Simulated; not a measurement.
# K4ZnAs2, PBE: a self-consistent calculation at fixed positions

Program: an electronic-structure code (development build), plane waves with its own PAW datasets. The cell is strained, with displaced atoms. It was generated, and needn't be a real material.

## Input

Lengths are in Å, energies in eV and positions fractional. Keys for the starting density, mixing and convergence are left out.

```yaml
crystal:
  lattice:
    - [5.754529, 0.015916, 0.038541]
    - [2.89065, 4.95876, 0.091511]
    - [2.941725, 1.788063, 9.032169]
  atoms:
    - { symbol: K, position: [0.836346, 0.812738, 0.574864] }
    - { symbol: K, position: [0.21049, 0.234693, 0.361764] }
    - { symbol: K, position: [0.619576, 0.624935, 0.123751] }
    - { symbol: K, position: [0.44171, 0.430623, 0.819839] }
    - { symbol: Zn, position: [0.947191, 0.972196, 0.978717] }
    - { symbol: As, position: [0.886727, 0.91609, 0.256188] }
    - { symbol: As, position: [0.122366, 0.109384, 0.720259] }
kpoints:
  mp_grid: { grid: [4, 4, 2], shift: [0.0, 0.5, 0.5] }
magnetization:
  spin_polarized: false
scf:
  occupations: { method: fermi_dirac }
  lower_state_search: "off"
hamiltonian:
  pseudopotentials: { kind: paw }
  xc: pbe
basis:
  ecutwfc: 420
```

## Result

- Free energy: -19184.9529 eV per cell, -2740.7076 eV per atom (its zero depends on the PAW datasets)
- Energy extrapolated to zero smearing: -19184.9519 eV per cell
- Valence electrons: 78
- k-points at the start of the run: 16
- Spin: not polarised

Electrons near each atom are the smooth valence density's integral over a sphere (radii in Å: K 1.40, Zn 1.40, As 1.40). The spheres may overlap, only waves up to 11 Å⁻¹ are summed, and the values aren't ionic charges.

| Atom | Electrons |
|---|---|
| K 1 | 7.86 |
| K 2 | 7.85 |
| K 3 | 7.84 |
| K 4 | 7.85 |
| Zn 5 | 11.18 |
| As 6 | 13.97 |
| As 7 | 13.97 |

Long-wave Fourier components of the smooth valence density, as its integral over the cell times exp(-iG·r), in electrons:

| h k l | d, Å | Re | Im |
|---|---|---|---|
| 0 0 1 | 8.985 | 4.79 | 0.40 |
| 1 1 1 | 4.926 | 29.1 | 6.37 |
| 1 0 0 | 4.884 | 22.6 | 4.29 |
| 0 1 0 | 4.843 | 23.5 | 1.57 |
| 0 1 1 | 4.690 | 11.0 | 2.45 |
| 1 0 1 | 4.653 | 11.4 | 4.61 |
| 1 1 0 | 4.637 | 8.99 | 5.49 |
| 0 0 2 | 4.493 | -16.1 | -1.32 |
| 1 1 2 | 4.059 | -11.1 | 6.87 |
| 1 0 -1 | 4.002 | -16.0 | 6.67 |
| 0 1 -1 | 3.935 | -12.0 | 5.00 |
| 0 1 2 | 3.700 | 8.20 | 7.16 |
| 1 0 2 | 3.646 | 8.32 | 7.19 |
| 1 1 -1 | 3.614 | 6.53 | -4.01 |

This state isn't known to be the ground state.
